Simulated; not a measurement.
# Ga2BLi4, PBE: a self-consistent calculation at fixed positions

Program: an electronic-structure code (development build), plane waves with its own PAW datasets. The cell is a known structure type with other elements put in, at an estimated volume. It was generated, and needn't be a real material.

## Input

Lengths are in Å, energies in eV and positions fractional. Keys for the starting density, mixing and convergence are left out.

```yaml
crystal:
  lattice:
    - [4.411262, 0.0, 0.0]
    - [-2.205631, 3.820272, 0.0]
    - [-2.205631, 1.273424, 6.039433]
  atoms:
    - { symbol: Ga, position: [0.40695, 0.59305, 0.22085] }
    - { symbol: Ga, position: [0.26645, 0.73355, 0.79935] }
    - { symbol: B, position: [0.1244, 0.8756, 0.3732] }
    - { symbol: Li, position: [0.836, 0.164, 0.508] }
    - { symbol: Li, position: [0.7006, 0.2994, 0.1018] }
    - { symbol: Li, position: [0.9967, 0.0033, 0.9901] }
    - { symbol: Li, position: [0.541, 0.459, 0.623] }
kpoints:
  mp_grid: { grid: [5, 5, 3], shift: [0.5, 0.5, 0.0] }
magnetization:
  spin_polarized: false
scf:
  occupations: { method: gaussian, width: 0.14 }
  lower_state_search: "off"
hamiltonian:
  pseudopotentials: { kind: paw }
  xc: pbe
basis:
  ecutwfc: 420
```

## Result

- Free energy: -8540.1908 eV per cell, -1220.0273 eV per atom (its zero depends on the PAW datasets)
- Energy extrapolated to zero smearing: -8540.1780 eV per cell
- Valence electrons: 41
- k-points at the start of the run: 24
- Spin: not polarised

Electrons near each atom are the smooth valence density's integral over a sphere (radii in Å: Ga 1.40, B 1.15, Li 1.40). The spheres may overlap, only waves up to 11 Å⁻¹ are summed, and the values aren't ionic charges.

| Atom | Electrons |
|---|---|
| Ga 1 | 11.98 |
| Ga 2 | 11.96 |
| B 3 | 2.26 |
| Li 4 | 2.68 |
| Li 5 | 2.78 |
| Li 6 | 2.82 |
| Li 7 | 2.77 |

Long-wave Fourier components of the smooth valence density, as its integral over the cell times exp(-iG·r), in electrons:

| h k l | d, Å | Re | Im |
|---|---|---|---|
| 0 0 1 | 6.039 | 4.22 | -1.50 |
| 1 -1 -1 | 3.738 | -7.66 | 12.6 |
| 0 1 0 | 3.738 | -7.66 | 12.6 |
| 1 0 0 | 3.738 | -7.66 | -12.6 |
| 0 1 1 | 3.520 | -4.54 | 9.07 |
| 1 0 -1 | 3.520 | -4.54 | -9.07 |
| 1 -1 0 | 3.520 | -4.54 | 9.07 |
| 0 0 2 | 3.020 | -11.7 | -0.17 |
| 0 1 -1 | 2.920 | 3.01 | -1.60 |
| 1 0 1 | 2.920 | 3.01 | 1.60 |
| 1 -1 -2 | 2.920 | 3.03 | -1.60 |
| 0 1 2 | 2.629 | 3.60 | -8.09 |
| 1 0 -2 | 2.629 | 3.60 | 8.09 |
| 1 -1 1 | 2.629 | 3.57 | -8.12 |

This state isn't known to be the ground state.
